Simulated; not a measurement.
# Y2Ba2Fe4O10, PBE +U: a self-consistent calculation at fixed positions

Program: an electronic-structure code (development build), plane waves with its own PAW datasets. The cell matches entry 4313215 of the Crystallography Open Database, at 1.022 times its volume per atom.

## Input

Lengths are in Å, energies in eV and positions fractional. Keys for the starting density, mixing and convergence are left out.

```yaml
crystal:
  lattice:
    - [3.95986849, 0.0, 0.0]
    - [0.0, 7.89024811, 0.0]
    - [0.0, 0.0, 7.62224982]
  atoms:
    - { symbol: "Y", position: [0.0, 0.0, 0.5] }
    - { symbol: "Y", position: [0.0, 0.5, 0.5] }
    - { symbol: Ba, position: [0.0, 0.0, 0.0] }
    - { symbol: Ba, position: [0.0, 0.5, 0.0] }
    - { symbol: Fe, position: [0.5, 0.25, 0.26414] }
    - { symbol: Fe, position: [0.5, 0.75, 0.26414] }
    - { symbol: Fe, position: [0.5, 0.25, 0.73586] }
    - { symbol: Fe, position: [0.5, 0.75, 0.73586] }
    - { symbol: O, position: [0.5, 0.25, 0.0] }
    - { symbol: O, position: [0.5, 0.75, 0.0] }
    - { symbol: O, position: [0.5, 0.0, 0.314] }
    - { symbol: O, position: [0.5, 0.5, 0.314] }
    - { symbol: O, position: [0.5, 0.0, 0.686] }
    - { symbol: O, position: [0.5, 0.5, 0.686] }
    - { symbol: O, position: [0.0, 0.25, 0.3125] }
    - { symbol: O, position: [0.0, 0.75, 0.3125] }
    - { symbol: O, position: [0.0, 0.25, 0.6875] }
    - { symbol: O, position: [0.0, 0.75, 0.6875] }
kpoints:
  mp_grid: { grid: [5, 3, 3], shift: [0.5, 0.5, 0.0] }
magnetization:
  spin_polarized: true
scf:
  occupations: { method: fermi_dirac }
hamiltonian:
  pseudopotentials: { kind: paw }
  xc: pbe
  hubbard:
    projectors: all-electron-ortho-atomic
    sites: [{ species: Fe, l: d, u_eff: 4.62 }]
basis:
  ecutwfc: 420
```

## Result

- Free energy: -43199.8915 eV per cell, -2399.9940 eV per atom (its zero depends on the PAW datasets)
- Energy extrapolated to zero smearing: -43199.8831 eV per cell
- Valence electrons: 166
- k-points at the start of the run: 23 (the crystal's symmetry wasn't imposed)
- Spin: collinear
- Total spin moment of the cell: about 0.0 μB

Electrons near each atom are the smooth valence density's integral over a sphere (radii in Å: Y 1.40, Ba 1.40, Fe 1.40, O 0.95). The spheres may overlap, only waves up to 11 Å⁻¹ are summed, and the values aren't ionic charges. The spin moments are the program's own, from other spheres that don't overlap.

| Atom | Electrons | Spin moment, μB |
|---|---|---|
| Y 1 | 8.85 | 0.00 |
| Y 2 | 8.85 | 0.00 |
| Ba 3 | 7.38 | 0.00 |
| Ba 4 | 7.38 | 0.00 |
| Fe 5 | 15.76 | 3.61 |
| Fe 6 | 15.76 | -3.61 |
| Fe 7 | 15.76 | 3.61 |
| Fe 8 | 15.76 | -3.61 |
| O 9 | 5.67 | 0.21 |
| O 10 | 5.67 | -0.21 |
| O 11 | 5.71 | 0.00 |
| O 12 | 5.71 | 0.00 |
| O 13 | 5.71 | 0.00 |
| O 14 | 5.71 | 0.00 |
| O 15 | 5.71 | 0.14 |
| O 16 | 5.71 | -0.14 |
| O 17 | 5.71 | 0.14 |
| O 18 | 5.71 | -0.14 |

Long-wave Fourier components of the smooth valence density, as the integral over the cell of the density times exp(-iG·r), in electrons:

| h k l | d, Å | Re | Im |
|---|---|---|---|
| 0 0 1 | 7.622 | -14.2 | 0.00 |
| 1 0 0 | 3.960 | -37.4 | 0.00 |
| 0 2 0 | 3.945 | -37.4 | 0.00 |
| 0 0 2 | 3.811 | -44.7 | 0.00 |
| 1 0 1 | 3.514 | -8.89 | 0.00 |
| 1 0 -1 | 3.514 | -8.89 | 0.00 |
| 0 2 1 | 3.504 | -9.23 | 0.00 |
| 0 2 -1 | 3.504 | -9.23 | 0.00 |
| 1 2 0 | 2.795 | 32.8 | 0.00 |
| 1 -2 0 | 2.795 | 32.8 | 0.00 |
| 1 0 2 | 2.746 | 48.4 | 0.00 |
| 1 0 -2 | 2.746 | 48.4 | 0.00 |
| 0 2 2 | 2.741 | 48.7 | 0.00 |
| 0 2 -2 | 2.741 | 48.7 | 0.00 |

This state isn't known to be the ground state.
